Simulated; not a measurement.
# Hg8I4C4, r2SCAN: a self-consistent calculation at fixed positions

Program: an electronic-structure code (development build), plane waves with its own PAW datasets. The cell is a known structure type with other elements put in, at an estimated volume. It was generated, and needn't be a real material.

## Input

Lengths are in Å, energies in eV and positions fractional. Keys for the starting density, mixing and convergence are left out.

```yaml
crystal:
  lattice:
    - [0.0, 6.969143, 0.0]
    - [8.786551, -3.484571, 0.0]
    - [1.346279, 0.0, -6.552751]
  atoms:
    - { symbol: Hg, position: [0.76004, 0.85326, 0.77805] }
    - { symbol: Hg, position: [0.90678, 0.14674, 0.72195] }
    - { symbol: Hg, position: [0.23996, 0.14674, 0.22195] }
    - { symbol: Hg, position: [0.09322, 0.85326, 0.27805] }
    - { symbol: Hg, position: [0.34078, 0.4898, 0.78933] }
    - { symbol: Hg, position: [0.85098, 0.5102, 0.71067] }
    - { symbol: Hg, position: [0.65922, 0.5102, 0.21067] }
    - { symbol: Hg, position: [0.14902, 0.4898, 0.28933] }
    - { symbol: I, position: [0.4464, 0.22788, 0.67677] }
    - { symbol: I, position: [0.21852, 0.77212, 0.82323] }
    - { symbol: I, position: [0.5536, 0.77212, 0.32323] }
    - { symbol: I, position: [0.78148, 0.22788, 0.17677] }
    - { symbol: C, position: [0.6605, 0.6056, 0.8411] }
    - { symbol: C, position: [0.0549, 0.3944, 0.6589] }
    - { symbol: C, position: [0.3395, 0.3944, 0.1589] }
    - { symbol: C, position: [0.9451, 0.6056, 0.3411] }
kpoints:
  mp_grid: { grid: [3, 2, 3], shift: [0.0, 0.0, 0.0] }
magnetization:
  spin_polarized: false
scf:
  occupations: { method: gaussian, width: 0.1562 }
  lower_state_search: "off"
hamiltonian:
  pseudopotentials: { kind: paw }
  xc: r2scan
basis:
  ecutwfc: 500
```

## Result

- Free energy: -141725.8696 eV per cell, -8857.8668 eV per atom (its zero depends on the PAW datasets)
- Energy extrapolated to zero smearing: -141725.7994 eV per cell
- Valence electrons: 244
- k-points at the start of the run: 10
- Spin: not polarised

Electrons near each atom are the smooth valence density's integral over a sphere (radii in Å: Hg 1.40, I 1.40, C 1.06). The spheres may overlap, only waves up to 11 Å⁻¹ are summed, and the values aren't ionic charges.

| Atom | Electrons |
|---|---|
| Hg 1 | 18.69 |
| Hg 2 | 18.69 |
| Hg 3 | 18.69 |
| Hg 4 | 18.69 |
| Hg 5 | 18.75 |
| Hg 6 | 18.75 |
| Hg 7 | 18.75 |
| Hg 8 | 18.75 |
| I 9 | 15.07 |
| I 10 | 15.07 |
| I 11 | 15.07 |
| I 12 | 15.07 |
| C 13 | 3.58 |
| C 14 | 3.58 |
| C 15 | 3.58 |
| C 16 | 3.58 |

Long-wave Fourier components of the smooth valence density, as its integral over the cell times exp(-iG·r), in electrons:

| h k l | d, Å | Re | Im |
|---|---|---|---|
| 0 1 0 | 8.607 | -32.4 | 0.00 |
| 1 0 0 | 6.460 | 14.3 | 0.00 |
| 1 -1 0 | 6.460 | 14.3 | 0.00 |
| 1 0 1 | 4.785 | -24.5 | 0.00 |
| 1 -1 -1 | 4.785 | 24.5 | 0.00 |
| 1 0 -1 | 4.436 | 14.3 | 0.00 |
| 1 -1 1 | 4.436 | -14.3 | 0.00 |
| 1 1 0 | 4.430 | 8.61 | 0.00 |
| 1 -2 0 | 4.430 | 8.61 | 0.00 |
| 0 2 0 | 4.303 | -1.59 | 0.00 |
| 1 1 1 | 3.967 | -9.44 | 0.00 |
| 1 -2 -1 | 3.967 | 9.44 | 0.00 |
| 2 -1 0 | 3.485 | -33.4 | 0.00 |
| 1 1 -1 | 3.431 | 41.5 | 0.00 |

This state isn't known to be the ground state.
